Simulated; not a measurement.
# Cs2AgCl4, r2SCAN: a self-consistent calculation at fixed positions

Program: an electronic-structure code (development build), plane waves with its own PAW datasets. The cell is a known structure type with other elements put in, at an estimated volume. It was generated, and needn't be a real material.

## Input

Lengths are in Å, energies in eV and positions fractional. Keys for the starting density, mixing and convergence are left out.

```yaml
crystal:
  lattice:
    - [0.0, 5.222342, 0.0]
    - [5.222342, 0.0, 0.0]
    - [2.611171, 2.611171, -8.379576]
  atoms:
    - { symbol: Cs, position: [0.357, 0.357, 0.286] }
    - { symbol: Cs, position: [0.643, 0.643, 0.714] }
    - { symbol: Ag, position: [0.0, 0.0, 0.0] }
    - { symbol: Cl, position: [0.149, 0.149, 0.702] }
    - { symbol: Cl, position: [0.851, 0.851, 0.298] }
    - { symbol: Cl, position: [0.5, 0.0, 0.0] }
    - { symbol: Cl, position: [0.0, 0.5, 0.0] }
kpoints:
  mp_grid: { grid: [4, 4, 2], shift: [0.0, 0.0, 0.5] }
magnetization:
  spin_polarized: false
scf:
  occupations: { method: fermi_dirac, width: 0.0107 }
  lower_state_search: "off"
hamiltonian:
  pseudopotentials: { kind: paw }
  xc: r2scan
basis:
  ecutwfc: 500
```

## Result

- Free energy: -23321.0344 eV per cell, -3331.5763 eV per atom (its zero depends on the PAW datasets)
- Energy extrapolated to zero smearing: -23321.0344 eV per cell
- Valence electrons: 65
- k-points at the start of the run: 10
- Spin: not polarised

Electrons near each atom are the smooth valence density's integral over a sphere (radii in Å: Cs 1.40, Ag 1.40, Cl 1.28). The spheres may overlap, only waves up to 11 Å⁻¹ are summed, and the values aren't ionic charges.

| Atom | Electrons |
|---|---|
| Cs 1 | 6.68 |
| Cs 2 | 6.68 |
| Ag 3 | 17.93 |
| Cl 4 | 6.20 |
| Cl 5 | 6.20 |
| Cl 6 | 6.21 |
| Cl 7 | 6.21 |

Long-wave Fourier components of the smooth valence density, as its integral over the cell times exp(-iG·r), in electrons:

| h k l | d, Å | Re | Im |
|---|---|---|---|
| 0 0 1 | 8.380 | 23.6 | 0.00 |
| 0 1 0 | 4.986 | 15.4 | 0.00 |
| 0 1 1 | 4.986 | 15.4 | 0.00 |
| 1 0 0 | 4.986 | 15.4 | 0.00 |
| 1 0 1 | 4.986 | 15.4 | 0.00 |
| 0 0 2 | 4.190 | 7.81 | 0.00 |
| 0 1 2 | 3.815 | 13.6 | 0.00 |
| 0 1 -1 | 3.815 | 13.6 | 0.00 |
| 1 0 2 | 3.815 | 13.6 | 0.00 |
| 1 0 -1 | 3.815 | 13.6 | 0.00 |
| 1 1 1 | 3.693 | 22.7 | 0.00 |
| 1 -1 0 | 3.693 | 22.7 | 0.00 |
| 1 1 0 | 3.379 | 1.17 | 0.00 |
| 1 1 2 | 3.379 | 1.17 | 0.00 |

This state isn't known to be the ground state.
